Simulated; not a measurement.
# Mo2Cs2Pt2, a composed functional: a self-consistent calculation at fixed positions

Program: an electronic-structure code (development build), plane waves with its own PAW datasets. The cell is a known structure type with other elements put in, at an estimated volume. It was generated, and needn't be a real material.

## Input

Lengths are in Å, energies in eV and positions fractional. Keys for the starting density, mixing and convergence are left out.

```yaml
crystal:
  lattice:
    - [5.778885, 0.0, 0.0]
    - [0.0, 5.56815, 0.0]
    - [0.0, 0.0, 9.746688]
  atoms:
    - { symbol: Mo, position: [0.0, 0.0, 0.5498] }
    - { symbol: Mo, position: [0.5, 0.5, 0.4502] }
    - { symbol: Cs, position: [0.0, 0.0, 0.0127] }
    - { symbol: Cs, position: [0.5, 0.5, 0.9873] }
    - { symbol: Pt, position: [0.0, 0.5, 0.2725] }
    - { symbol: Pt, position: [0.5, 0.0, 0.7275] }
kpoints:
  mp_grid: { grid: [3, 3, 2], shift: [0.0, 0.5, 0.0] }
magnetization:
  spin_polarized: false
scf:
  occupations: { method: methfessel_paxton, width: 0.0145 }
  lower_state_search: "off"
hamiltonian:
  pseudopotentials: { kind: paw }
  xc: { exchange: pbe, correlation: lyp }
basis:
  ecutwfc: 420
```

## Result

- Free energy: -46244.6182 eV per cell, -7707.4364 eV per atom (its zero depends on the PAW datasets)
- Energy extrapolated to zero smearing: -46244.6180 eV per cell
- Valence electrons: 82
- k-points at the start of the run: 8
- Spin: not polarised

Electrons near each atom are the smooth valence density's integral over a sphere (radii in Å: Mo 1.40, Cs 1.40, Pt 1.40). The spheres may overlap, only waves up to 11 Å⁻¹ are summed, and the values aren't ionic charges.

| Atom | Electrons |
|---|---|
| Mo 1 | 11.94 |
| Mo 2 | 11.94 |
| Cs 3 | 6.66 |
| Cs 4 | 6.66 |
| Pt 5 | 16.61 |
| Pt 6 | 16.61 |

Long-wave Fourier components of the smooth valence density, as its integral over the cell times exp(-iG·r), in electrons:

| h k l | d, Å | Re | Im |
|---|---|---|---|
| 0 0 1 | 9.747 | -14.1 | 0.00 |
| 1 0 1 | 4.971 | 0.00 | -23.9 |
| 1 0 -1 | 4.971 | 0.00 | 23.9 |
| 0 0 2 | 4.873 | -0.18 | 0.00 |
| 0 1 1 | 4.835 | 0.00 | 35.1 |
| 0 1 -1 | 4.835 | 0.00 | -35.1 |
| 1 1 0 | 4.010 | 1.69 | 0.00 |
| 1 -1 0 | 4.010 | 1.69 | 0.00 |
| 1 0 2 | 3.725 | 0.00 | -5.11 |
| 1 0 -2 | 3.725 | 0.00 | 5.11 |
| 1 1 1 | 3.708 | -5.35 | 0.00 |
| 1 1 -1 | 3.708 | -5.35 | 0.00 |
| 1 -1 1 | 3.708 | -5.35 | 0.00 |
| 1 -1 -1 | 3.708 | -5.35 | 0.00 |

This state isn't known to be the ground state.
